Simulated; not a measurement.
# Se2PtRb2, a composed functional: a self-consistent calculation at fixed positions

Program: an electronic-structure code (development build), plane waves with its own PAW datasets. The cell is a known structure type with other elements put in, at an estimated volume. It was generated, and needn't be a real material.

## Input

Lengths are in Å, energies in eV and positions fractional. Keys for the starting density, mixing and convergence are left out.

```yaml
crystal:
  lattice:
    - [0.0, 0.0, 3.681125]
    - [4.990756, -3.706408, 1.840563]
    - [4.990756, 3.706408, -1.840563]
  atoms:
    - { symbol: Se, position: [0.705, 0.795, 0.205] }
    - { symbol: Se, position: [0.295, 0.205, 0.795] }
    - { symbol: Pt, position: [0.0, 0.0, 0.0] }
    - { symbol: Rb, position: [0.5, 0.685, 0.685] }
    - { symbol: Rb, position: [0.5, 0.315, 0.315] }
kpoints:
  mp_grid: { grid: [6, 3, 3], shift: [0.5, 0.5, 0.5] }
magnetization:
  spin_polarized: false
scf:
  occupations: { method: methfessel_paxton, width: 0.0264 }
  lower_state_search: "off"
hamiltonian:
  pseudopotentials: { kind: paw }
  xc: { exchange: r2scan, correlation: pbesol }
basis:
  ecutwfc: 500
```

## Result

- Free energy: -30092.9267 eV per cell, -6018.5853 eV per atom (its zero depends on the PAW datasets)
- Energy extrapolated to zero smearing: -30092.9267 eV per cell
- Valence electrons: 68
- k-points at the start of the run: 18
- Spin: not polarised

Electrons near each atom are the smooth valence density's integral over a sphere (radii in Å: Se 1.40, Pt 1.40, Rb 1.40). The spheres may overlap, only waves up to 11 Å⁻¹ are summed, and the values aren't ionic charges.

| Atom | Electrons |
|---|---|
| Se 1 | 15.38 |
| Se 2 | 15.38 |
| Pt 3 | 17.32 |
| Rb 4 | 7.48 |
| Rb 5 | 7.48 |

Long-wave Fourier components of the smooth valence density, as its integral over the cell times exp(-iG·r), in electrons:

| h k l | d, Å | Re | Im |
|---|---|---|---|
| 0 0 1 | 5.951 | 18.1 | 0.00 |
| 0 1 0 | 5.951 | 18.1 | 0.00 |
| 0 1 1 | 4.991 | 33.6 | 0.00 |
| 0 1 -1 | 3.706 | 2.35 | 0.00 |
| 1 0 -1 | 3.454 | -7.77 | 0.00 |
| 1 1 0 | 3.454 | -7.77 | 0.00 |
| 1 0 0 | 3.297 | -3.83 | 0.00 |
| 1 1 -1 | 3.297 | -3.83 | 0.00 |
| 0 1 2 | 3.035 | 24.9 | 0.00 |
| 0 2 1 | 3.035 | 24.9 | 0.00 |
| 0 0 2 | 2.976 | -13.2 | 0.00 |
| 0 2 0 | 2.976 | -13.2 | 0.00 |
| 1 0 -2 | 2.751 | 9.46 | 0.00 |
| 1 1 1 | 2.751 | 9.46 | 0.00 |

This state isn't known to be the ground state.
